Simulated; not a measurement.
# O6Si2Cu2, a composed functional: a self-consistent calculation at fixed positions

Program: an electronic-structure code (development build), plane waves with its own PAW datasets. The cell is a known structure type with other elements put in, at an estimated volume. It was generated, and needn't be a real material.

## Input

Lengths are in Å, energies in eV and positions fractional. Keys for the starting density, mixing and convergence are left out.

```yaml
crystal:
  lattice:
    - [4.73195607, 0.0, 0.0]
    - [0.0, 8.3795054, 0.0]
    - [0.0, 0.0, 2.88846481]
  atoms:
    - { symbol: O, position: [0.807, 0.153, 0.5] }
    - { symbol: O, position: [0.193, 0.653, 0.5] }
    - { symbol: O, position: [0.302, 0.0, 0.0] }
    - { symbol: O, position: [0.698, 0.5, 0.0] }
    - { symbol: Si, position: [0.08, 0.0, 0.5] }
    - { symbol: Si, position: [0.92, 0.5, 0.5] }
    - { symbol: Cu, position: [0.5, 0.25, 0.0] }
    - { symbol: Cu, position: [0.5, 0.75, 0.0] }
    - { symbol: O, position: [0.807, 0.847, 0.5] }
    - { symbol: O, position: [0.193, 0.347, 0.5] }
kpoints:
  mp_grid: { grid: [4, 2, 6], shift: [0.5, 0.5, 0.5] }
magnetization:
  spin_polarized: false
scf:
  occupations: { method: fermi_dirac }
  lower_state_search: "off"
hamiltonian:
  pseudopotentials: { kind: paw }
  xc: { exchange: b88, correlation: vwn5 }
total_charge: 2
basis:
  ecutwfc: 420
```

## Result

- Free energy: -18108.7097 eV per cell, -1810.8710 eV per atom (its zero depends on the PAW datasets)
- Energy extrapolated to zero smearing: -18108.5480 eV per cell
- Valence electrons: 80
- k-points at the start of the run: 6
- Spin: not polarised

Electrons near each atom are the smooth valence density's integral over a sphere (radii in Å: O 0.95, Si 1.40, Cu 1.40). The spheres may overlap, only waves up to 11 Å⁻¹ are summed, and the values aren't ionic charges.

| Atom | Electrons |
|---|---|
| O 1 | 5.49 |
| O 2 | 5.49 |
| O 3 | 5.72 |
| O 4 | 5.72 |
| Si 5 | 4.60 |
| Si 6 | 4.60 |
| Cu 7 | 17.97 |
| Cu 8 | 17.97 |
| O 9 | 5.49 |
| O 10 | 5.49 |

Long-wave Fourier components of the smooth valence density, as its integral over the cell times exp(-iG·r), in electrons:

| h k l | d, Å | Re | Im |
|---|---|---|---|
| 1 0 0 | 4.732 | -25.6 | 0.00 |
| 0 2 0 | 4.190 | -25.6 | 0.00 |
| 1 1 0 | 4.120 | 0.00 | -0.20 |
| 1 -1 0 | 4.120 | 0.00 | -0.20 |
| 1 2 0 | 3.137 | 25.8 | 0.00 |
| 1 -2 0 | 3.137 | 25.8 | 0.00 |
| 0 0 1 | 2.889 | 18.6 | 0.00 |
| 1 0 1 | 2.465 | -34.7 | 0.00 |
| 1 0 -1 | 2.465 | -34.7 | 0.00 |
| 1 3 0 | 2.405 | 0.00 | -20.9 |
| 1 -3 0 | 2.405 | 0.00 | -20.9 |
| 0 2 1 | 2.378 | -13.9 | 0.00 |
| 0 2 -1 | 2.378 | -13.9 | 0.00 |
| 2 0 0 | 2.366 | 9.20 | 0.00 |

This state isn't known to be the ground state.
